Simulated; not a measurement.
# Ba4O12Mn4, PBE +U: a self-consistent calculation at fixed positions

Program: an electronic-structure code (development build), plane waves with its own PAW datasets. The cell is a known structure type with other elements put in, at an estimated volume. It was generated, and needn't be a real material.

## Input

Lengths are in Å, energies in eV and positions fractional. Keys for the starting density, mixing and convergence are left out.

```yaml
crystal:
  lattice:
    - [2.83164792, 4.9045589, 0.0]
    - [8.49494376, -4.9045589, 0.0]
    - [0.0, 0.0, 4.83557577]
  atoms:
    - { symbol: Ba, position: [0.0, 0.3333, 0.25] }
    - { symbol: Ba, position: [0.5, 0.8333, 0.25] }
    - { symbol: Ba, position: [0.49995, 0.16665, 0.75] }
    - { symbol: Ba, position: [0.99995, 0.66665, 0.75] }
    - { symbol: O, position: [0.0, 0.15, 0.725] }
    - { symbol: O, position: [0.5, 0.65, 0.725] }
    - { symbol: O, position: [0.225, 0.075, 0.225] }
    - { symbol: O, position: [0.725, 0.575, 0.225] }
    - { symbol: O, position: [0.225, 0.925, 0.725] }
    - { symbol: O, position: [0.725, 0.425, 0.725] }
    - { symbol: O, position: [0.0, 0.85, 0.225] }
    - { symbol: O, position: [0.5, 0.35, 0.225] }
    - { symbol: O, position: [0.275, 0.425, 0.725] }
    - { symbol: O, position: [0.775, 0.925, 0.725] }
    - { symbol: O, position: [0.275, 0.575, 0.225] }
    - { symbol: O, position: [0.775, 0.075, 0.225] }
    - { symbol: Mn, position: [0.0, 0.0, 0.0275] }
    - { symbol: Mn, position: [0.5, 0.5, 0.0275] }
    - { symbol: Mn, position: [0.0, 0.0, 0.5275] }
    - { symbol: Mn, position: [0.5, 0.5, 0.5275] }
kpoints:
  mp_grid: { grid: [3, 2, 4], shift: [0.5, 0.5, 0.5] }
magnetization:
  spin_polarized: true
scf:
  occupations: { method: fermi_dirac, width: 0.035 }
hamiltonian:
  pseudopotentials: { kind: paw }
  xc: pbe
  hubbard:
    projectors: all-electron-ortho-atomic
    sites: [{ species: Mn, l: d, u_eff: 1.3 }]
basis:
  ecutwfc: 420
```

## Result

- Free energy: -46213.7330 eV per cell, -2310.6866 eV per atom (its zero depends on the PAW datasets)
- Energy extrapolated to zero smearing: -46213.7330 eV per cell
- Valence electrons: 172
- k-points at the start of the run: 12 (the crystal's symmetry wasn't imposed)
- Spin: collinear
- Total spin moment of the cell: about 0.0 μB

Electrons near each atom are the smooth valence density's integral over a sphere (radii in Å: Ba 1.40, O 0.95, Mn 1.40). The spheres may overlap, only waves up to 11 Å⁻¹ are summed, and the values aren't ionic charges. The spin moments are the program's own, from other spheres that don't overlap.

| Atom | Electrons | Spin moment, μB |
|---|---|---|
| Ba 1 | 7.36 | 0.00 |
| Ba 2 | 7.36 | 0.00 |
| Ba 3 | 7.36 | 0.00 |
| Ba 4 | 7.36 | 0.00 |
| O 5 | 5.72 | -0.04 |
| O 6 | 5.72 | 0.04 |
| O 7 | 5.72 | 0.04 |
| O 8 | 5.72 | -0.04 |
| O 9 | 5.72 | -0.04 |
| O 10 | 5.72 | 0.04 |
| O 11 | 5.72 | 0.04 |
| O 12 | 5.72 | -0.04 |
| O 13 | 5.72 | 0.04 |
| O 14 | 5.72 | -0.04 |
| O 15 | 5.72 | -0.04 |
| O 16 | 5.72 | 0.04 |
| Mn 17 | 16.52 | 2.14 |
| Mn 18 | 16.52 | -2.14 |
| Mn 19 | 16.52 | -2.14 |
| Mn 20 | 16.52 | 2.14 |

Long-wave Fourier components of the smooth valence density, as its integral over the cell times exp(-iG·r), in electrons:

| h k l | d, Å | Re | Im |
|---|---|---|---|
| 1 -1 0 | 4.905 | 56.8 | 0.00 |
| 0 2 0 | 4.905 | 56.8 | 0.00 |
| 1 1 0 | 4.905 | 56.8 | 0.00 |
| 1 -1 1 | 3.443 | 2.11 | -2.09 |
| 1 -1 -1 | 3.443 | -2.11 | -2.09 |
| 0 2 1 | 3.443 | 2.10 | -2.09 |
| 0 2 -1 | 3.443 | -2.10 | -2.10 |
| 1 1 1 | 3.443 | -2.10 | 2.09 |
| 1 1 -1 | 3.443 | 2.10 | 2.10 |
| 2 0 0 | 2.832 | 36.0 | 0.00 |
| 1 -3 0 | 2.832 | 36.0 | 0.00 |
| 1 3 0 | 2.832 | 36.0 | 0.01 |
| 2 -2 0 | 2.452 | 9.43 | 0.00 |
| 0 4 0 | 2.452 | 9.44 | 0.00 |

This state isn't known to be the ground state.
